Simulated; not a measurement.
# Gd6N2In2, r2SCAN: a self-consistent calculation at fixed positions

Program: an electronic-structure code (development build), plane waves with its own PAW datasets. The cell is strained, with displaced atoms. It was generated, and needn't be a real material.

## Input

Lengths are in Å, energies in eV and positions fractional. Keys for the starting density, mixing and convergence are left out.

```yaml
crystal:
  lattice:
    - [9.839796, -0.012427, -0.006224]
    - [-0.006214, 4.96769, -0.049921]
    - [-0.003112, -0.049921, 4.965534]
  atoms:
    - { symbol: Gd, position: [0.252641, 0.46611, 0.997587] }
    - { symbol: Gd, position: [0.753263, 0.493282, 0.982576] }
    - { symbol: Gd, position: [0.002424, 0.508504, 0.5136] }
    - { symbol: Gd, position: [0.502468, 0.491001, 0.477435] }
    - { symbol: Gd, position: [0.250754, 0.98693, 0.474458] }
    - { symbol: Gd, position: [0.755094, 0.007499, 0.489953] }
    - { symbol: "N", position: [0.243544, 0.487043, 0.520713] }
    - { symbol: "N", position: [0.7561, 0.471241, 0.480979] }
    - { symbol: In, position: [0.006256, 0.987224, 0.002756] }
    - { symbol: In, position: [0.489717, 0.999391, 0.989346] }
kpoints:
  mp_grid: { grid: [2, 4, 4], shift: [0.5, 0.5, 0.5] }
magnetization:
  spin_polarized: false
scf:
  occupations: { method: fermi_dirac }
  lower_state_search: standard
hamiltonian:
  pseudopotentials: { kind: paw }
  xc: r2scan
basis:
  ecutwfc: 500
```

## Result

- Free energy: -68032.7866 eV per cell, -6803.2787 eV per atom (its zero depends on the PAW datasets)
- Energy extrapolated to zero smearing: -68032.2923 eV per cell
- Valence electrons: 144
- k-points at the start of the run: 16
- Spin: not polarised

Electrons near each atom are the smooth valence density's integral over a sphere (radii in Å: Gd 1.40, N 1.02, In 1.40). The spheres may overlap, only waves up to 11 Å⁻¹ are summed, and the values aren't ionic charges.

| Atom | Electrons |
|---|---|
| Gd 1 | 15.87 |
| Gd 2 | 15.85 |
| Gd 3 | 15.89 |
| Gd 4 | 15.84 |
| Gd 5 | 15.86 |
| Gd 6 | 15.88 |
| N 7 | 4.84 |
| N 8 | 4.86 |
| In 9 | 11.54 |
| In 10 | 11.53 |

Long-wave Fourier components of the smooth valence density, as its integral over the cell times exp(-iG·r), in electrons:

| h k l | d, Å | Re | Im |
|---|---|---|---|
| 1 0 0 | 9.840 | 0.93 | -1.29 |
| 0 1 0 | 4.967 | -16.1 | -3.50 |
| 0 0 1 | 4.965 | -16.1 | -1.63 |
| 2 0 0 | 4.920 | -16.5 | 1.74 |
| 1 -1 0 | 4.439 | -0.02 | -3.48 |
| 1 0 -1 | 4.435 | 0.68 | -3.52 |
| 1 0 1 | 4.430 | -2.15 | 0.98 |
| 1 1 0 | 4.429 | -0.10 | 0.98 |
| 0 1 -1 | 3.547 | 1.64 | 1.48 |
| 2 -1 0 | 3.500 | 0.86 | -3.11 |
| 2 0 -1 | 3.497 | 1.36 | 0.33 |
| 2 0 1 | 3.492 | 1.30 | 2.05 |
| 2 1 0 | 3.491 | 1.28 | 5.48 |
| 0 1 1 | 3.477 | 1.69 | -4.63 |

This state isn't known to be the ground state.
